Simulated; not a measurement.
# W2F6, PBE: a self-consistent calculation at fixed positions

Program: an electronic-structure code (development build), plane waves with its own PAW datasets. The cell is a known structure type with other elements put in, at an estimated volume. It was generated, and needn't be a real material.

## Input

Lengths are in Å, energies in eV and positions fractional. Keys for the starting density, mixing and convergence are left out.

```yaml
crystal:
  lattice:
    - [2.432146, 4.212595, 0.0]
    - [-2.432146, 4.212595, 0.0]
    - [0.0, -2.808396, 4.586269]
  atoms:
    - { symbol: W, position: [0.0, 0.0, 0.0], spin: 1, spin_axis: [0.2799, -0.09988, 0.95482] }
    - { symbol: W, position: [0.5, 0.5, 0.5], spin: 1, spin_axis: [0.19161, 0.73215, -0.65364] }
    - { symbol: F, position: [0.908, 0.592, 0.75] }
    - { symbol: F, position: [0.25, 0.908, 0.75] }
    - { symbol: F, position: [0.592, 0.25, 0.75] }
    - { symbol: F, position: [0.092, 0.408, 0.25] }
    - { symbol: F, position: [0.75, 0.092, 0.25] }
    - { symbol: F, position: [0.408, 0.75, 0.25] }
kpoints:
  mp_grid: { grid: [5, 5, 4], shift: [0.5, 0.5, 0.0] }
magnetization:
  noncollinear: true
  spin_orbit: false
scf:
  occupations: { method: fermi_dirac }
hamiltonian:
  pseudopotentials: { kind: paw }
  xc: pbe
basis:
  ecutwfc: 420
```

## Result

- Free energy: -25616.6212 eV per cell, -3202.0776 eV per atom (its zero depends on the PAW datasets)
- Energy extrapolated to zero smearing: -25616.6207 eV per cell
- Valence electrons: 70
- k-points at the start of the run: 33
- Spin: spinor wavefunctions
- Total spin moment of the cell: about (0.0, 0.0, 0.0) μB

Electrons near each atom are the smooth valence density's integral over a sphere (radii in Å: W 1.40, F 0.96). The spheres may overlap, only waves up to 11 Å⁻¹ are summed, and the values aren't ionic charges. The spin moments are the program's own, under a smooth weight round each atom that overlaps its neighbours', so an atom can show some of a neighbour's spin and they needn't add up to the total.

| Atom | Electrons | Spin moment (x, y, z), μB |
|---|---|---|
| W 1 | 13.19 | 0.08, -0.77, 1.49 |
| W 2 | 13.19 | -0.08, 0.77, -1.49 |
| F 3 | 6.83 | 0.00, 0.00, 0.00 |
| F 4 | 6.83 | 0.00, 0.00, 0.00 |
| F 5 | 6.83 | 0.00, 0.00, 0.00 |
| F 6 | 6.83 | 0.00, 0.00, 0.00 |
| F 7 | 6.83 | 0.00, 0.00, 0.00 |
| F 8 | 6.83 | 0.00, 0.00, 0.00 |

Long-wave Fourier components of the smooth valence density, as its integral over the cell times exp(-iG·r), in electrons:

| h k l | d, Å | Re | Im |
|---|---|---|---|
| 0 1 -1 | 3.593 | 18.4 | 0.00 |
| 1 0 -1 | 3.593 | 18.4 | 0.00 |
| 1 1 0 | 3.593 | 18.4 | 0.00 |
| 0 1 1 | 2.664 | 11.9 | 0.00 |
| 1 0 1 | 2.664 | 11.9 | 0.00 |
| 1 1 -2 | 2.664 | 11.9 | 0.00 |
| 2 1 -1 | 2.432 | -2.87 | 0.00 |
| 1 -1 0 | 2.432 | -2.87 | 0.00 |
| 1 2 -1 | 2.432 | -2.87 | 0.00 |
| 0 0 2 | 2.293 | -16.9 | 0.00 |
| 2 1 0 | 2.149 | -22.2 | 0.00 |
| 2 1 -2 | 2.149 | 22.2 | 0.00 |
| 1 2 0 | 2.149 | 22.2 | 0.00 |
| 1 -1 1 | 2.149 | 22.2 | 0.00 |

This state isn't known to be the ground state.
